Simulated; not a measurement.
# Ag4K4Cu4, a composed functional: a self-consistent calculation at fixed positions

Program: an electronic-structure code (development build), plane waves with its own PAW datasets. The cell is a known structure type with other elements put in, at an estimated volume. It was generated, and needn't be a real material.

## Input

Lengths are in Å, energies in eV and positions fractional. Keys for the starting density, mixing and convergence are left out.

```yaml
crystal:
  lattice:
    - [8.236482, 0.0, 0.0]
    - [0.0, 7.286588, 0.0]
    - [0.0, 0.0, 4.568314]
  atoms:
    - { symbol: Ag, position: [0.8389, 0.4236, 0.25] }
    - { symbol: Ag, position: [0.1611, 0.5764, 0.75] }
    - { symbol: Ag, position: [0.3389, 0.0764, 0.25] }
    - { symbol: Ag, position: [0.6611, 0.9236, 0.75] }
    - { symbol: K, position: [0.5106, 0.6742, 0.25] }
    - { symbol: K, position: [0.4894, 0.3258, 0.75] }
    - { symbol: K, position: [0.0106, 0.8258, 0.25] }
    - { symbol: K, position: [0.9894, 0.1742, 0.75] }
    - { symbol: Cu, position: [0.1867, 0.3925, 0.25] }
    - { symbol: Cu, position: [0.8133, 0.6075, 0.75] }
    - { symbol: Cu, position: [0.6867, 0.1075, 0.25] }
    - { symbol: Cu, position: [0.3133, 0.8925, 0.75] }
kpoints:
  mp_grid: { grid: [3, 3, 4], shift: [0.0, 0.5, 0.5] }
magnetization:
  spin_polarized: false
scf:
  occupations: { method: fermi_dirac }
  lower_state_search: "off"
hamiltonian:
  pseudopotentials: { kind: paw }
  xc: { exchange: rpw86, correlation: pbe }
basis:
  ecutwfc: 420
```

## Result

- Free energy: -63381.1609 eV per cell, -5281.7634 eV per atom (its zero depends on the PAW datasets)
- Energy extrapolated to zero smearing: -63381.0917 eV per cell
- Valence electrons: 188
- k-points at the start of the run: 8
- Spin: not polarised

Electrons near each atom are the smooth valence density's integral over a sphere (radii in Å: Ag 1.40, K 1.40, Cu 1.40). The spheres may overlap, only waves up to 11 Å⁻¹ are summed, and the values aren't ionic charges.

| Atom | Electrons |
|---|---|
| Ag 1 | 18.09 |
| Ag 2 | 18.09 |
| Ag 3 | 18.09 |
| Ag 4 | 18.09 |
| K 5 | 7.88 |
| K 6 | 7.88 |
| K 7 | 7.88 |
| K 8 | 7.88 |
| Cu 9 | 18.36 |
| Cu 10 | 18.36 |
| Cu 11 | 18.36 |
| Cu 12 | 18.36 |

Long-wave Fourier components of the smooth valence density, as its integral over the cell times exp(-iG·r), in electrons:

| h k l | d, Å | Re | Im |
|---|---|---|---|
| 1 1 0 | 5.457 | -39.2 | 0.00 |
| 1 -1 0 | 5.457 | -39.2 | 0.00 |
| 2 0 0 | 4.118 | -47.5 | 0.00 |
| 0 1 1 | 3.870 | -45.7 | 0.00 |
| 0 1 -1 | 3.870 | 45.7 | 0.00 |
| 0 2 0 | 3.643 | 32.8 | 0.00 |
| 2 1 0 | 3.585 | -1.75 | 0.00 |
| 2 -1 0 | 3.585 | 1.75 | 0.00 |
| 1 1 1 | 3.503 | 1.99 | 0.00 |
| 1 1 -1 | 3.503 | -1.99 | 0.00 |
| 1 -1 1 | 3.503 | 1.99 | 0.00 |
| 1 -1 -1 | 3.503 | -1.99 | 0.00 |
| 1 2 0 | 3.332 | 18.4 | 0.00 |
| 1 -2 0 | 3.332 | -18.4 | 0.00 |

This state isn't known to be the ground state.
